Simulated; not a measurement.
# Rb4Se6Si2, a composed functional: a self-consistent calculation at fixed positions

Program: an electronic-structure code (development build), plane waves with its own PAW datasets. The cell is a known structure type with other elements put in, then strained and with its atoms displaced. It was generated, and needn't be a real material.

## Input

Lengths are in Å, energies in eV and positions fractional. Keys for the starting density, mixing and convergence are left out.

```yaml
crystal:
  lattice:
    - [-0.092113, 7.123326, -0.001482]
    - [6.966798, -3.650435, 0.105217]
    - [-1.349679, 3.578488, -7.936652]
  atoms:
    - { symbol: Rb, position: [0.573402, 0.803677, 0.64453] }
    - { symbol: Rb, position: [0.420084, 0.198957, 0.360317] }
    - { symbol: Rb, position: [0.810336, 0.419877, 0.798128] }
    - { symbol: Rb, position: [0.185032, 0.576659, 0.201587] }
    - { symbol: Se, position: [0.115613, 0.834957, 0.614936] }
    - { symbol: Se, position: [0.883932, 0.153689, 0.403839] }
    - { symbol: Se, position: [0.303754, 0.346149, 0.768448] }
    - { symbol: Se, position: [0.723317, 0.654232, 0.225491] }
    - { symbol: Se, position: [0.237341, 0.0027, 0.996461] }
    - { symbol: Se, position: [0.764471, 0.973323, 0.003478] }
    - { symbol: Si, position: [0.149051, 0.069405, 0.812207] }
    - { symbol: Si, position: [0.88338, 0.950879, 0.186224] }
kpoints:
  mp_grid: { grid: [3, 3, 3], shift: [0.0, 0.5, 0.5] }
magnetization:
  spin_polarized: false
scf:
  occupations: { method: fermi_dirac, width: 0.0751 }
  lower_state_search: "off"
hamiltonian:
  pseudopotentials: { kind: paw }
  xc:
    exchange: { pbe: { weight: 1.0, kappa: 1.08, mu: 0.1406 } }
    correlation: lyp
basis:
  ecutwfc: 420
```

## Result

- Free energy: -46715.5299 eV per cell, -3892.9608 eV per atom (its zero depends on the PAW datasets)
- Energy extrapolated to zero smearing: -46715.5299 eV per cell
- Valence electrons: 140
- k-points at the start of the run: 14
- Spin: not polarised

Electrons near each atom are the smooth valence density's integral over a sphere (radii in Å: Rb 1.40, Se 1.40, Si 1.40). The spheres may overlap, only waves up to 11 Å⁻¹ are summed, and the values aren't ionic charges.

| Atom | Electrons |
|---|---|
| Rb 1 | 7.45 |
| Rb 2 | 7.45 |
| Rb 3 | 7.43 |
| Rb 4 | 7.43 |
| Se 5 | 15.29 |
| Se 6 | 15.32 |
| Se 7 | 15.34 |
| Se 8 | 15.23 |
| Se 9 | 15.29 |
| Se 10 | 15.25 |
| Si 11 | 4.35 |
| Si 12 | 4.31 |

Long-wave Fourier components of the smooth valence density, as its integral over the cell times exp(-iG·r), in electrons:

| h k l | d, Å | Re | Im |
|---|---|---|---|
| 0 0 1 | 7.915 | 7.80 | 1.60 |
| 0 1 0 | 6.811 | 25.9 | 2.31 |
| 1 -1 1 | 6.093 | 18.0 | -2.36 |
| 1 0 0 | 5.979 | 13.5 | 0.13 |
| 1 -1 0 | 5.753 | 23.7 | -2.72 |
| 0 1 -1 | 5.684 | 2.96 | 2.80 |
| 1 0 1 | 5.655 | 21.6 | -2.04 |
| 0 1 1 | 4.763 | 14.9 | 3.13 |
| 1 -1 2 | 4.242 | -25.1 | 4.80 |
| 1 0 -1 | 4.203 | -29.9 | 1.84 |
| 0 0 2 | 3.958 | -6.79 | -1.60 |
| 1 -1 -1 | 3.910 | 1.27 | -1.53 |
| 1 -2 1 | 3.901 | 8.67 | -3.27 |
| 1 0 2 | 3.879 | 2.07 | 0.56 |

This state isn't known to be the ground state.
